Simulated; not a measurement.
# Cs4O4Ir4, r2SCAN: a self-consistent calculation at fixed positions

Program: an electronic-structure code (development build), plane waves with its own PAW datasets. The cell is a known structure type with other elements put in, at an estimated volume. It was generated, and needn't be a real material.

## Input

Lengths are in Å, energies in eV and positions fractional. Keys for the starting density, mixing and convergence are left out.

```yaml
crystal:
  lattice:
    - [0.0, 0.0, 5.9627587]
    - [4.90936997, -4.90936997, 2.98137935]
    - [4.90936997, 4.90936997, -2.98137935]
  atoms:
    - { symbol: Cs, position: [0.75, 0.184, 0.184] }
    - { symbol: Cs, position: [0.066, 0.184, 0.816] }
    - { symbol: Cs, position: [0.75, 0.816, 0.816] }
    - { symbol: Cs, position: [0.434, 0.816, 0.184] }
    - { symbol: O, position: [0.25, 0.186, 0.186] }
    - { symbol: O, position: [0.564, 0.186, 0.814] }
    - { symbol: O, position: [0.25, 0.814, 0.814] }
    - { symbol: O, position: [0.936, 0.814, 0.186] }
    - { symbol: Ir, position: [0.397, 0.206, 0.5] }
    - { symbol: Ir, position: [0.397, 0.5, 0.794] }
    - { symbol: Ir, position: [0.103, 0.794, 0.5] }
    - { symbol: Ir, position: [0.103, 0.5, 0.206] }
kpoints:
  mp_grid: { grid: [4, 3, 3], shift: [0.5, 0.5, 0.5] }
magnetization:
  spin_polarized: false
scf:
  occupations: { method: fermi_dirac, width: 0.1235 }
  lower_state_search: "off"
hamiltonian:
  pseudopotentials: { kind: paw }
  xc: r2scan
basis:
  ecutwfc: 500
```

## Result

- Free energy: -72802.2111 eV per cell, -6066.8509 eV per atom (its zero depends on the PAW datasets)
- Energy extrapolated to zero smearing: -72801.7938 eV per cell
- Valence electrons: 128
- k-points at the start of the run: 12
- Spin: not polarised

Electrons near each atom are the smooth valence density's integral over a sphere (radii in Å: Cs 1.40, O 0.95, Ir 1.40). The spheres may overlap, only waves up to 11 Å⁻¹ are summed, and the values aren't ionic charges.

| Atom | Electrons |
|---|---|
| Cs 1 | 6.77 |
| Cs 2 | 6.77 |
| Cs 3 | 6.77 |
| Cs 4 | 6.77 |
| O 5 | 5.59 |
| O 6 | 5.59 |
| O 7 | 5.59 |
| O 8 | 5.59 |
| Ir 9 | 15.59 |
| Ir 10 | 15.59 |
| Ir 11 | 15.59 |
| Ir 12 | 15.59 |

Long-wave Fourier components of the smooth valence density, as its integral over the cell times exp(-iG·r), in electrons:

| h k l | d, Å | Re | Im |
|---|---|---|---|
| 0 0 1 | 6.943 | -1.73 | 0.00 |
| 0 1 0 | 6.943 | -1.73 | 0.00 |
| 1 0 0 | 5.097 | 0.00 | -33.1 |
| 1 0 -1 | 5.097 | 0.00 | 33.1 |
| 1 1 0 | 5.097 | 0.00 | 33.1 |
| 1 1 -1 | 5.097 | 0.00 | -33.1 |
| 0 1 1 | 4.909 | -7.88 | 0.00 |
| 0 1 -1 | 4.909 | -7.88 | 0.00 |
| 1 0 1 | 3.536 | 0.00 | -9.27 |
| 1 0 -2 | 3.536 | 0.00 | 9.27 |
| 1 1 1 | 3.536 | 0.00 | 9.27 |
| 1 1 -2 | 3.536 | 0.00 | -9.27 |
| 1 2 0 | 3.536 | 0.00 | 9.27 |
| 1 2 -1 | 3.536 | 0.00 | -9.27 |

This state isn't known to be the ground state.
